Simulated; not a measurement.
# BeSe, a composed functional: a self-consistent calculation at fixed positions

Program: an electronic-structure code (development build), plane waves with its own PAW datasets. The cell is disordered. It was generated, and needn't be a real material.

## Input

Lengths are in Å, energies in eV and positions fractional. Keys for the starting density, mixing and convergence are left out.

```yaml
crystal:
  lattice:
    - [3.034025, 0.015296, 0.688246]
    - [0.172059, 3.883956, -0.653126]
    - [0.196969, -0.064149, 3.074304]
  atoms:
    - { symbol: Be, position: [0.855873, 0.916837, 0.185474] }
    - { symbol: Se, position: [0.279853, 0.454629, 0.456178] }
kpoints:
  mp_grid: { grid: [6, 5, 6], shift: [0.0, 0.5, 0.0] }
magnetization:
  spin_polarized: false
scf:
  occupations: { method: fermi_dirac }
  lower_state_search: "off"
hamiltonian:
  pseudopotentials: { kind: paw }
  xc:
    exchange: { pbe: { weight: 1.0, kappa: 0.635, mu: 0.1228 } }
    correlation: pbe
basis:
  ecutwfc: 420
```

## Result

- Free energy: -5505.1949 eV per cell, -2752.5974 eV per atom (its zero depends on the PAW datasets)
- Energy extrapolated to zero smearing: -5505.1759 eV per cell
- Valence electrons: 18
- k-points at the start of the run: 92
- Spin: not polarised

Electrons near each atom are the smooth valence density's integral over a sphere (radii in Å: Be 1.31, Se 1.40). The spheres may overlap, only waves up to 11 Å⁻¹ are summed, and the values aren't ionic charges.

| Atom | Electrons |
|---|---|
| Be 1 | 1.34 |
| Se 2 | 14.90 |

Long-wave Fourier components of the smooth valence density, as its integral over the cell times exp(-iG·r), in electrons:

| h k l | d, Å | Re | Im |
|---|---|---|---|
| 0 1 0 | 3.867 | -11.3 | -3.10 |
| 1 0 0 | 2.977 | -1.76 | -10.3 |
| 0 0 1 | 2.899 | -10.0 | -3.22 |
| 0 1 -1 | 2.571 | 9.66 | 0.30 |
| 1 0 1 | 2.465 | -0.67 | 9.31 |
| 1 1 0 | 2.439 | -0.89 | 9.38 |
| 1 -1 0 | 2.287 | 4.06 | 7.86 |
| 1 -1 1 | 2.191 | -1.63 | -8.36 |
| 0 1 1 | 2.130 | 6.98 | 4.38 |
| 1 1 1 | 1.982 | 2.75 | -7.17 |
| 0 2 0 | 1.934 | 6.25 | 3.97 |
| 1 0 -1 | 1.829 | 3.16 | 6.26 |
| 0 2 -1 | 1.776 | -6.50 | -2.06 |
| 1 1 -1 | 1.769 | -1.15 | -6.71 |

This state isn't known to be the ground state.
